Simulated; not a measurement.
# RuDyO2, PBE with spin-orbit coupling: a self-consistent calculation at fixed positions

Program: an electronic-structure code (development build), plane waves with its own PAW datasets. The cell is a known structure type with other elements put in, at an estimated volume. It was generated, and needn't be a real material.

## Input

Lengths are in Å, energies in eV and positions fractional. Keys for the starting density, mixing and convergence are left out.

```yaml
crystal:
  lattice:
    - [1.583185, 2.742156, 0.0]
    - [-1.583185, 2.742156, 0.0]
    - [0.0, -1.828101, 5.767139]
  atoms:
    - { symbol: Ru, position: [0.5, 0.5, 0.5], spin: 2, spin_axis: [0.5, 0.86603, 0.0] }
    - { symbol: Dy, position: [0.0, 0.0, 0.0], spin: 5, spin_axis: [0.5, 0.86603, 0.0] }
    - { symbol: O, position: [0.235, 0.235, 0.705] }
    - { symbol: O, position: [0.765, 0.765, 0.295] }
kpoints:
  mp_grid: { grid: [7, 7, 3], shift: [0.5, 0.5, 0.5] }
magnetization:
  noncollinear: true
  spin_orbit: true
scf:
  occupations: { method: fermi_dirac }
hamiltonian:
  pseudopotentials: { kind: paw_fr }
  xc: pbe
basis:
  ecutwfc: 420
```

## Result

- Free energy: -17632.4678 eV per cell, -4408.1169 eV per atom (its zero depends on the PAW datasets)
- Energy extrapolated to zero smearing: -17632.3892 eV per cell
- Valence electrons: 48
- k-points at the start of the run: 74
- Spin: spinor wavefunctions
- Total spin moment of the cell: about (0.0, 0.0, -4.5) μB

Electrons near each atom are the smooth valence density's integral over a sphere (radii in Å: Ru 1.40, Dy 1.40, O 0.95). The spheres may overlap, only waves up to 11 Å⁻¹ are summed, and the values aren't ionic charges. The spin moments are the program's own, under a smooth weight round each atom that overlaps its neighbours', so an atom can show some of a neighbour's spin and they needn't add up to the total.

| Atom | Electrons | Spin moment (x, y, z), μB |
|---|---|---|
| Ru 1 | 15.14 | 0.00, 0.00, -0.01 |
| Dy 2 | 18.03 | 0.01, 0.00, -4.27 |
| O 3 | 5.65 | 0.00, 0.00, -0.04 |
| O 4 | 5.65 | 0.00, 0.00, -0.04 |

Long-wave Fourier components of the smooth valence density, as its integral over the cell times exp(-iG·r), in electrons:

| h k l | d, Å | Re | Im |
|---|---|---|---|
| 0 0 1 | 5.767 | 0.34 | 0.00 |
| 0 0 2 | 2.884 | 14.3 | 0.00 |
| 0 1 0 | 2.708 | 3.69 | 0.00 |
| 1 0 0 | 2.708 | 3.69 | 0.00 |
| 1 1 -1 | 2.708 | 3.68 | 0.00 |
| 1 1 0 | 2.614 | 11.9 | 0.00 |
| 0 1 -1 | 2.614 | 11.9 | 0.00 |
| 1 0 -1 | 2.614 | 11.9 | 0.00 |
| 0 1 1 | 2.316 | 24.1 | 0.00 |
| 1 0 1 | 2.316 | 24.1 | 0.00 |
| 1 1 -2 | 2.316 | 24.0 | 0.00 |
| 1 1 1 | 2.149 | 5.76 | 0.00 |
| 0 1 -2 | 2.149 | 5.76 | 0.00 |
| 1 0 -2 | 2.149 | 5.76 | 0.00 |

This state isn't known to be the ground state. An open f shell has many self-consistent states, and a run often ends in a higher one.
